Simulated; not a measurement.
# Pt8P16, a composed functional: a self-consistent calculation at fixed positions

Program: an electronic-structure code (development build), plane waves with its own PAW datasets. The cell is strained, with displaced atoms. It was generated, and needn't be a real material.

## Input

Lengths are in Å, energies in eV and positions fractional. Keys for the starting density, mixing and convergence are left out.

```yaml
crystal:
  lattice:
    - [5.728863, 0.006356, -5.740776]
    - [0.007154, 5.707635, 0.000799]
    - [5.716379, 0.007953, 5.728292]
  atoms:
    - { symbol: Pt, position: [0.987036, 0.965105, 0.998014] }
    - { symbol: Pt, position: [0.487152, 0.028406, 0.508926] }
    - { symbol: Pt, position: [0.013856, 0.976802, 0.491852] }
    - { symbol: Pt, position: [0.528695, 0.990272, 0.978075] }
    - { symbol: Pt, position: [0.259418, 0.495455, 0.239033] }
    - { symbol: Pt, position: [0.741968, 0.498679, 0.741908] }
    - { symbol: Pt, position: [0.237383, 0.478396, 0.749345] }
    - { symbol: Pt, position: [0.753064, 0.48528, 0.239798] }
    - { symbol: P, position: [0.012011, 0.386049, 0.405623] }
    - { symbol: P, position: [0.519094, 0.379998, 0.86405] }
    - { symbol: P, position: [0.12925, 0.597349, 0.986764] }
    - { symbol: P, position: [0.586698, 0.618405, 0.496452] }
    - { symbol: P, position: [0.12819, 0.125569, 0.736752] }
    - { symbol: P, position: [0.631813, 0.107331, 0.244628] }
    - { symbol: P, position: [0.250344, 0.88637, 0.367846] }
    - { symbol: P, position: [0.747867, 0.885747, 0.884405] }
    - { symbol: P, position: [0.016516, 0.629021, 0.647233] }
    - { symbol: P, position: [0.492191, 0.649428, 0.121276] }
    - { symbol: P, position: [0.379301, 0.370576, 0.482767] }
    - { symbol: P, position: [0.891315, 0.39774, 0.018319] }
    - { symbol: P, position: [0.369398, 0.903581, 0.766985] }
    - { symbol: P, position: [0.859556, 0.904658, 0.248314] }
    - { symbol: P, position: [0.250181, 0.137538, 0.126515] }
    - { symbol: P, position: [0.760122, 0.100232, 0.636988] }
kpoints:
  mp_grid: { grid: [3, 3, 3], shift: [0.5, 0.5, 0.5] }
magnetization:
  spin_polarized: false
scf:
  occupations: { method: cold, width: 0.2985 }
  lower_state_search: "off"
hamiltonian:
  pseudopotentials: { kind: paw }
  xc: { exchange: r2scan, correlation: pbe }
basis:
  ecutwfc: 500
```

## Result

- Free energy: -112436.8316 eV per cell, -4684.8680 eV per atom (its zero depends on the PAW datasets)
- Energy extrapolated to zero smearing: -112436.8316 eV per cell
- Valence electrons: 224
- k-points at the start of the run: 14
- Spin: not polarised

Electrons near each atom are the smooth valence density's integral over a sphere (radii in Å: Pt 1.40, P 1.39). The spheres may overlap, only waves up to 11 Å⁻¹ are summed, and the values aren't ionic charges.

| Atom | Electrons |
|---|---|
| Pt 1 | 17.40 |
| Pt 2 | 17.50 |
| Pt 3 | 17.54 |
| Pt 4 | 17.85 |
| Pt 5 | 17.57 |
| Pt 6 | 17.38 |
| Pt 7 | 17.65 |
| Pt 8 | 17.33 |
| P 9 | 4.61 |
| P 10 | 4.94 |
| P 11 | 5.17 |
| P 12 | 4.76 |
| P 13 | 5.02 |
| P 14 | 4.95 |
| P 15 | 4.96 |
| P 16 | 5.70 |
| P 17 | 5.15 |
| P 18 | 4.88 |
| P 19 | 5.33 |
| P 20 | 4.94 |
| P 21 | 4.95 |
| P 22 | 5.00 |
| P 23 | 4.74 |
| P 24 | 4.73 |

Long-wave Fourier components of the smooth valence density, as its integral over the cell times exp(-iG·r), in electrons:

| h k l | d, Å | Re | Im |
|---|---|---|---|
| 1 0 0 | 8.110 | -0.40 | 0.33 |
| 0 0 1 | 8.093 | 1.75 | 3.08 |
| 1 0 -1 | 5.734 | 0.67 | 8.30 |
| 1 0 1 | 5.723 | 0.37 | 5.72 |
| 0 1 0 | 5.708 | 0.40 | -0.76 |
| 1 1 0 | 4.671 | -2.39 | 8.51 |
| 0 1 1 | 4.669 | -0.90 | 6.98 |
| 1 -1 0 | 4.664 | 1.34 | -2.99 |
| 0 1 -1 | 4.660 | -1.61 | 3.44 |
| 2 0 0 | 4.055 | -0.53 | -5.00 |
| 0 0 2 | 4.046 | -0.79 | -0.89 |
| 1 1 1 | 4.046 | -2.34 | -2.37 |
| 1 -1 -1 | 4.046 | -2.12 | 10.4 |
| 1 1 -1 | 4.045 | -1.34 | 10.5 |

This state isn't known to be the ground state.
